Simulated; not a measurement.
# Sr2GaTaO6, PBEsol: a self-consistent calculation at fixed positions

Program: an electronic-structure code (development build), plane waves with its own PAW datasets. The cell matches entry 2100516 of the Crystallography Open Database, at 1.020 times its volume per atom.

## Input

Lengths are in Å, energies in eV and positions fractional. Keys for the starting density, mixing and convergence are left out.

```yaml
crystal:
  lattice:
    - [0.0, 5.612151, 0.0]
    - [5.612151, 0.0, 0.0]
    - [2.806075, 2.806075, -3.97347]
  atoms:
    - { symbol: Sr, position: [0.75, 0.25, 0.5] }
    - { symbol: Sr, position: [0.25, 0.75, 0.5] }
    - { symbol: Ga, position: [0.0, 0.0, 0.0] }
    - { symbol: Ta, position: [0.5, 0.5, 0.0] }
    - { symbol: O, position: [0.2499, 0.2499, 0.5002] }
    - { symbol: O, position: [0.7501, 0.7501, 0.4998] }
    - { symbol: O, position: [0.2327, 0.2671, 0.0] }
    - { symbol: O, position: [0.2671, 0.7673, 0.0] }
    - { symbol: O, position: [0.7673, 0.7329, 0.0] }
    - { symbol: O, position: [0.7329, 0.2327, 0.0] }
kpoints:
  mp_grid: { grid: [4, 4, 5], shift: [0.0, 0.0, 0.0] }
magnetization:
  spin_polarized: false
scf:
  occupations: { method: fermi_dirac }
  lower_state_search: "off"
hamiltonian:
  pseudopotentials: { kind: paw }
  xc: pbesol
basis:
  ecutwfc: 420
```

## Result

- Free energy: -23912.3632 eV per cell, -2391.2363 eV per atom (its zero depends on the PAW datasets)
- Energy extrapolated to zero smearing: -23912.3632 eV per cell
- Valence electrons: 82
- k-points at the start of the run: 42
- Spin: not polarised

Electrons near each atom are the smooth valence density's integral over a sphere (radii in Å: Sr 1.40, Ga 1.40, Ta 1.40, O 0.95). The spheres may overlap, only waves up to 11 Å⁻¹ are summed, and the values aren't ionic charges.

| Atom | Electrons |
|---|---|
| Sr 1 | 8.03 |
| Sr 2 | 8.03 |
| Ga 3 | 12.85 |
| Ta 4 | 11.97 |
| O 5 | 5.73 |
| O 6 | 5.73 |
| O 7 | 5.73 |
| O 8 | 5.73 |
| O 9 | 5.73 |
| O 10 | 5.73 |

Long-wave Fourier components of the smooth valence density, as the integral over the cell of the density times exp(-iG·r), in electrons:

| h k l | d, Å | Re | Im |
|---|---|---|---|
| 0 1 0 | 4.584 | 1.52 | 0.00 |
| 0 1 1 | 4.584 | 1.52 | 0.00 |
| 1 0 0 | 4.584 | 1.52 | 0.00 |
| 1 0 1 | 4.584 | 1.52 | 0.00 |
| 0 0 1 | 3.974 | 16.6 | 0.00 |
| 1 1 1 | 3.968 | 16.4 | 0.00 |
| 1 -1 0 | 3.968 | 16.4 | 0.00 |
| 1 1 2 | 2.808 | 14.3 | 0.00 |
| 1 1 0 | 2.808 | 14.3 | 0.00 |
| 1 -1 1 | 2.808 | 14.3 | 0.00 |
| 1 -1 -1 | 2.808 | 14.3 | 0.00 |
| 0 2 1 | 2.806 | 14.9 | 0.00 |
| 2 0 1 | 2.806 | 14.9 | 0.00 |
| 0 1 2 | 2.396 | 3.14 | 0.00 |

This state isn't known to be the ground state.
